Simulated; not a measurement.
# O12W2Hf4Ni2, PBE +U: a self-consistent calculation at fixed positions

Program: an electronic-structure code (development build), plane waves with its own PAW datasets. The cell is a known structure type with other elements put in, at an estimated volume. It was generated, and needn't be a real material.

## Input

Lengths are in Å, energies in eV and positions fractional. Keys for the starting density, mixing and convergence are left out.

```yaml
crystal:
  lattice:
    - [5.26331506, 5.26331506, 0.0]
    - [-5.26331506, 5.26331506, 0.0]
    - [2.63165702, 2.63165702, -3.74738039]
  atoms:
    - { symbol: O, position: [0.258, 0.969, 0.0] }
    - { symbol: O, position: [0.758, 0.469, 0.0] }
    - { symbol: O, position: [0.031, 0.258, 0.0] }
    - { symbol: O, position: [0.531, 0.758, 0.0] }
    - { symbol: O, position: [0.242, 0.531, 0.0] }
    - { symbol: O, position: [0.742, 0.031, 0.0] }
    - { symbol: O, position: [0.469, 0.242, 0.0] }
    - { symbol: O, position: [0.969, 0.742, 0.0] }
    - { symbol: O, position: [0.255, 0.0, 0.49] }
    - { symbol: O, position: [0.755, 0.5, 0.49] }
    - { symbol: O, position: [0.245, 0.5, 0.51] }
    - { symbol: O, position: [0.745, 0.0, 0.51] }
    - { symbol: W, position: [0.0, 0.5, 0.0] }
    - { symbol: W, position: [0.5, 0.0, 0.0] }
    - { symbol: Hf, position: [0.0, 0.75, 0.5] }
    - { symbol: Hf, position: [0.5, 0.25, 0.5] }
    - { symbol: Hf, position: [0.0, 0.25, 0.5] }
    - { symbol: Hf, position: [0.5, 0.75, 0.5] }
    - { symbol: Ni, position: [0.0, 0.0, 0.0] }
    - { symbol: Ni, position: [0.5, 0.5, 0.0] }
kpoints:
  mp_grid: { grid: [4, 3, 5], shift: [0.0, 0.5, 0.0] }
magnetization:
  spin_polarized: true
scf:
  occupations: { method: fermi_dirac, width: 0.02 }
hamiltonian:
  pseudopotentials: { kind: paw }
  xc: pbe
  hubbard:
    projectors: all-electron-ortho-atomic
    sites: [{ species: Ni, l: d, u_eff: 5.36 }]
basis:
  ecutwfc: 420
```

## Result

- Free energy: -102133.5919 eV per cell, -5106.6796 eV per atom (its zero depends on the PAW datasets)
- Energy extrapolated to zero smearing: -102133.5824 eV per cell
- Valence electrons: 240
- k-points at the start of the run: 31
- Spin: collinear

Electrons near each atom are the smooth valence density's integral over a sphere (radii in Å: O 0.95, W 1.40, Hf 1.40, Ni 1.38). The spheres may overlap, only waves up to 11 Å⁻¹ are summed, and the values aren't ionic charges. The spin moments are the program's own, from other spheres that don't overlap.

| Atom | Electrons | Spin moment, μB |
|---|---|---|
| O 1 | 5.87 | 0.04 |
| O 2 | 5.87 | 0.04 |
| O 3 | 5.87 | 0.04 |
| O 4 | 5.87 | 0.04 |
| O 5 | 5.87 | 0.04 |
| O 6 | 5.87 | 0.04 |
| O 7 | 5.87 | 0.04 |
| O 8 | 5.87 | 0.04 |
| O 9 | 5.85 | 0.04 |
| O 10 | 5.85 | 0.04 |
| O 11 | 5.85 | 0.04 |
| O 12 | 5.85 | 0.04 |
| W 13 | 15.12 | 0.02 |
| W 14 | 15.12 | 0.02 |
| Hf 15 | 23.75 | -0.01 |
| Hf 16 | 23.75 | -0.01 |
| Hf 17 | 23.75 | -0.01 |
| Hf 18 | 23.75 | -0.01 |
| Ni 19 | 18.67 | 1.63 |
| Ni 20 | 18.67 | 1.63 |

Long-wave Fourier components of the smooth valence density, as its integral over the cell times exp(-iG·r), in electrons:

| h k l | d, Å | Re | Im |
|---|---|---|---|
| 1 1 0 | 4.307 | 8.32 | 0.00 |
| 1 1 1 | 4.307 | 8.32 | 0.00 |
| 1 -1 0 | 4.307 | 8.32 | 0.00 |
| 1 -1 1 | 4.307 | 8.32 | 0.00 |
| 0 0 1 | 3.747 | -11.1 | 0.00 |
| 0 2 0 | 3.722 | -12.3 | 0.00 |
| 2 0 1 | 3.722 | -12.3 | 0.00 |
| 0 2 1 | 2.641 | 83.8 | 0.00 |
| 0 2 -1 | 2.641 | 83.8 | 0.00 |
| 2 0 0 | 2.641 | 83.8 | 0.00 |
| 2 0 2 | 2.641 | 83.8 | 0.00 |
| 2 2 1 | 2.632 | 87.0 | 0.00 |
| 2 -2 1 | 2.632 | 87.0 | 0.00 |
| 1 1 -1 | 2.257 | 13.0 | 0.00 |

This state isn't known to be the ground state.
